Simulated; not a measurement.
# Mo2InSi8Rb, PBE: a self-consistent calculation at fixed positions

Program: an electronic-structure code (development build), plane waves with its own PAW datasets. The cell is a known structure type with other elements put in, then strained and with its atoms displaced. It was generated, and needn't be a real material.

## Input

Lengths are in Å, energies in eV and positions fractional. Keys for the starting density, mixing and convergence are left out.

```yaml
crystal:
  lattice:
    - [6.384029, 0.036418, 0.090972]
    - [-3.160475, 5.556586, -0.052685]
    - [0.119216, -0.010894, 8.426647]
  atoms:
    - { symbol: Mo, position: [0.319967, 0.668938, 0.234558] }
    - { symbol: Mo, position: [0.646333, 0.328542, 0.765255] }
    - { symbol: In, position: [0.001817, 0.030689, 0.995342] }
    - { symbol: Si, position: [0.336646, 0.674232, 0.497492] }
    - { symbol: Si, position: [0.660446, 0.342356, 0.497689] }
    - { symbol: Rb, position: [0.028772, 0.021232, 0.485235] }
    - { symbol: Si, position: [0.1427, 0.302243, 0.172229] }
    - { symbol: Si, position: [0.700412, 0.839565, 0.175375] }
    - { symbol: Si, position: [0.130724, 0.859434, 0.166057] }
    - { symbol: Si, position: [0.286117, 0.157801, 0.817806] }
    - { symbol: Si, position: [0.86154, 0.712102, 0.827802] }
    - { symbol: Si, position: [0.841774, 0.142891, 0.817272] }
kpoints:
  mp_grid: { grid: [3, 3, 2], shift: [0.0, 0.5, 0.0] }
magnetization:
  spin_polarized: false
scf:
  occupations: { method: fermi_dirac }
  lower_state_search: "off"
hamiltonian:
  pseudopotentials: { kind: paw }
  xc: pbe
basis:
  ecutwfc: 420
```

## Result

- Free energy: -23840.9447 eV per cell, -1986.7454 eV per atom (its zero depends on the PAW datasets)
- Energy extrapolated to zero smearing: -23840.8139 eV per cell
- Valence electrons: 82
- k-points at the start of the run: 10
- Spin: not polarised

Electrons near each atom are the smooth valence density's integral over a sphere (radii in Å: Mo 1.40, In 1.40, Si 1.40, Rb 1.40). The spheres may overlap, only waves up to 11 Å⁻¹ are summed, and the values aren't ionic charges.

| Atom | Electrons |
|---|---|
| Mo 1 | 13.50 |
| Mo 2 | 13.53 |
| In 3 | 13.02 |
| Si 4 | 3.09 |
| Si 5 | 3.04 |
| Rb 6 | 7.55 |
| Si 7 | 3.96 |
| Si 8 | 3.67 |
| Si 9 | 3.72 |
| Si 10 | 4.09 |
| Si 11 | 3.57 |
| Si 12 | 3.80 |

Long-wave Fourier components of the smooth valence density, as its integral over the cell times exp(-iG·r), in electrons:

| h k l | d, Å | Re | Im |
|---|---|---|---|
| 0 0 1 | 8.424 | 9.02 | -0.27 |
| 0 1 0 | 5.574 | 8.16 | -2.89 |
| 1 0 0 | 5.566 | 7.83 | -2.52 |
| 1 -1 0 | 5.511 | 8.61 | 0.42 |
| 1 0 1 | 4.695 | -13.6 | -1.36 |
| 1 -1 1 | 4.668 | 27.9 | 3.46 |
| 0 1 -1 | 4.655 | -15.0 | -1.17 |
| 0 1 1 | 4.643 | 28.5 | -0.74 |
| 1 0 -1 | 4.595 | 28.0 | 3.09 |
| 1 -1 -1 | 4.558 | -14.0 | 0.64 |
| 0 0 2 | 4.212 | -8.43 | 1.36 |
| 1 0 2 | 3.397 | 14.9 | 0.72 |
| 1 -1 2 | 3.389 | 22.6 | 3.38 |
| 0 1 -2 | 3.365 | 13.8 | -3.10 |

This state isn't known to be the ground state.
